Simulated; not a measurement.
# CsHgF3, a composed functional: a self-consistent calculation at fixed positions

Program: an electronic-structure code (development build), plane waves with its own PAW datasets. The cell is strained, with displaced atoms. It was generated, and needn't be a real material.

## Input

Lengths are in Å, energies in eV and positions fractional. Keys for the starting density, mixing and convergence are left out.

```yaml
crystal:
  lattice:
    - [4.634433, -0.042511, -0.084857]
    - [-0.042511, 4.739142, -0.063024]
    - [-0.084857, -0.063024, 4.753353]
  atoms:
    - { symbol: Cs, position: [0.009433, 0.994753, 0.00504] }
    - { symbol: Hg, position: [0.487768, 0.493067, 0.503599] }
    - { symbol: F, position: [0.970521, 0.502783, 0.493278] }
    - { symbol: F, position: [0.494103, 0.973872, 0.491041] }
    - { symbol: F, position: [0.506354, 0.491892, 0.97847] }
kpoints:
  mp_grid: { grid: [4, 4, 4], shift: [0.5, 0.0, 0.0] }
magnetization:
  spin_polarized: false
scf:
  occupations: { method: fermi_dirac }
  lower_state_search: "off"
hamiltonian:
  pseudopotentials: { kind: paw }
  xc: { exchange: { pbe: 0.41, slater: 0.59 }, correlation: pbe }
basis:
  ecutwfc: 420
```

## Result

- Free energy: -21505.3645 eV per cell, -4301.0729 eV per atom (its zero depends on the PAW datasets)
- Energy extrapolated to zero smearing: -21505.3635 eV per cell
- Valence electrons: 50
- k-points at the start of the run: 32
- Spin: not polarised

Electrons near each atom are the smooth valence density's integral over a sphere (radii in Å: Cs 1.40, Hg 1.40, F 0.96). The spheres may overlap, only waves up to 11 Å⁻¹ are summed, and the values aren't ionic charges.

| Atom | Electrons |
|---|---|
| Cs 1 | 6.66 |
| Hg 2 | 18.33 |
| F 3 | 6.61 |
| F 4 | 6.60 |
| F 5 | 6.60 |

Long-wave Fourier components of the smooth valence density, as the integral over the cell of the density times exp(-iG·r), in electrons:

| h k l | d, Å | Re | Im |
|---|---|---|---|
| 0 0 1 | 4.750 | -17.1 | 0.42 |
| 0 1 0 | 4.737 | -17.1 | 0.32 |
| 1 0 0 | 4.632 | -17.0 | -0.35 |
| 0 1 -1 | 3.401 | 11.5 | 0.66 |
| 1 0 -1 | 3.378 | 11.5 | 1.32 |
| 1 -1 0 | 3.343 | 11.4 | -0.84 |
| 0 1 1 | 3.310 | 11.4 | -1.89 |
| 1 1 0 | 3.281 | 11.2 | -0.53 |
| 1 0 1 | 3.257 | 11.1 | -0.89 |
| 1 1 -1 | 2.758 | 6.48 | -0.90 |
| 1 -1 -1 | 2.743 | 6.20 | -2.07 |
| 1 -1 1 | 2.725 | 6.24 | 0.69 |
| 1 1 1 | 2.645 | 5.95 | 1.85 |
| 0 0 2 | 2.375 | 25.2 | 1.62 |

This state isn't known to be the ground state.
